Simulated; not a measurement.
# P2Na6, a composed functional: a self-consistent calculation at fixed positions

Program: an electronic-structure code (development build), plane waves with its own PAW datasets. The cell is disordered. It was generated, and needn't be a real material.

## Input

Lengths are in Å, energies in eV and positions fractional. Keys for the starting density, mixing and convergence are left out.

```yaml
crystal:
  lattice:
    - [5.741203, 0.377059, -0.5623]
    - [-1.238573, 5.706299, 0.387301]
    - [-0.572961, -0.195598, 6.15596]
  atoms:
    - { symbol: P, position: [0.24054, 0.162587, 0.713248] }
    - { symbol: P, position: [0.204344, 0.300343, 0.067186] }
    - { symbol: Na, position: [0.020184, 0.807153, 0.37575] }
    - { symbol: Na, position: [0.317909, 0.705707, 0.840877] }
    - { symbol: Na, position: [0.740445, 0.362962, 0.073675] }
    - { symbol: Na, position: [0.803675, 0.310092, 0.587444] }
    - { symbol: Na, position: [0.832111, 0.832944, 0.813926] }
    - { symbol: Na, position: [0.487987, 0.653868, 0.345733] }
kpoints:
  mp_grid: { grid: [3, 3, 3], shift: [0.0, 0.0, 0.5] }
magnetization:
  spin_polarized: false
scf:
  occupations: { method: gaussian, width: 0.034 }
  lower_state_search: "off"
hamiltonian:
  pseudopotentials: { kind: paw }
  xc: { exchange: slater, correlation: pbe }
basis:
  ecutwfc: 420
```

## Result

- Free energy: -10150.7403 eV per cell, -1268.8425 eV per atom (its zero depends on the PAW datasets)
- Energy extrapolated to zero smearing: -10150.7387 eV per cell
- Valence electrons: 64
- k-points at the start of the run: 14
- Spin: not polarised

Electrons near each atom are the smooth valence density's integral over a sphere (radii in Å: P 1.39, Na 1.40). The spheres may overlap, only waves up to 11 Å⁻¹ are summed, and the values aren't ionic charges.

| Atom | Electrons |
|---|---|
| P 1 | 4.18 |
| P 2 | 4.18 |
| Na 3 | 8.29 |
| Na 4 | 8.37 |
| Na 5 | 8.32 |
| Na 6 | 8.31 |
| Na 7 | 8.32 |
| Na 8 | 8.31 |

Long-wave Fourier components of the smooth valence density, as its integral over the cell times exp(-iG·r), in electrons:

| h k l | d, Å | Re | Im |
|---|---|---|---|
| 0 0 1 | 6.070 | 0.28 | 4.77 |
| 0 1 0 | 5.781 | -7.35 | 8.16 |
| 1 0 0 | 5.614 | 4.09 | 6.03 |
| 1 0 -1 | 4.564 | -3.19 | -4.67 |
| 1 -1 0 | 4.357 | -0.16 | -1.17 |
| 0 1 1 | 4.242 | -2.06 | 2.87 |
| 0 1 -1 | 4.133 | -2.69 | -9.06 |
| 1 -1 -1 | 3.850 | 3.45 | 3.78 |
| 1 0 1 | 3.787 | -3.16 | 1.74 |
| 1 1 0 | 3.763 | 17.7 | -4.59 |
| 1 1 -1 | 3.364 | -0.42 | 4.79 |
| 1 -1 1 | 3.294 | -4.90 | -1.32 |
| 1 1 1 | 3.055 | -6.16 | -2.69 |
| 0 0 2 | 3.035 | -3.09 | 10.1 |

This state isn't known to be the ground state.
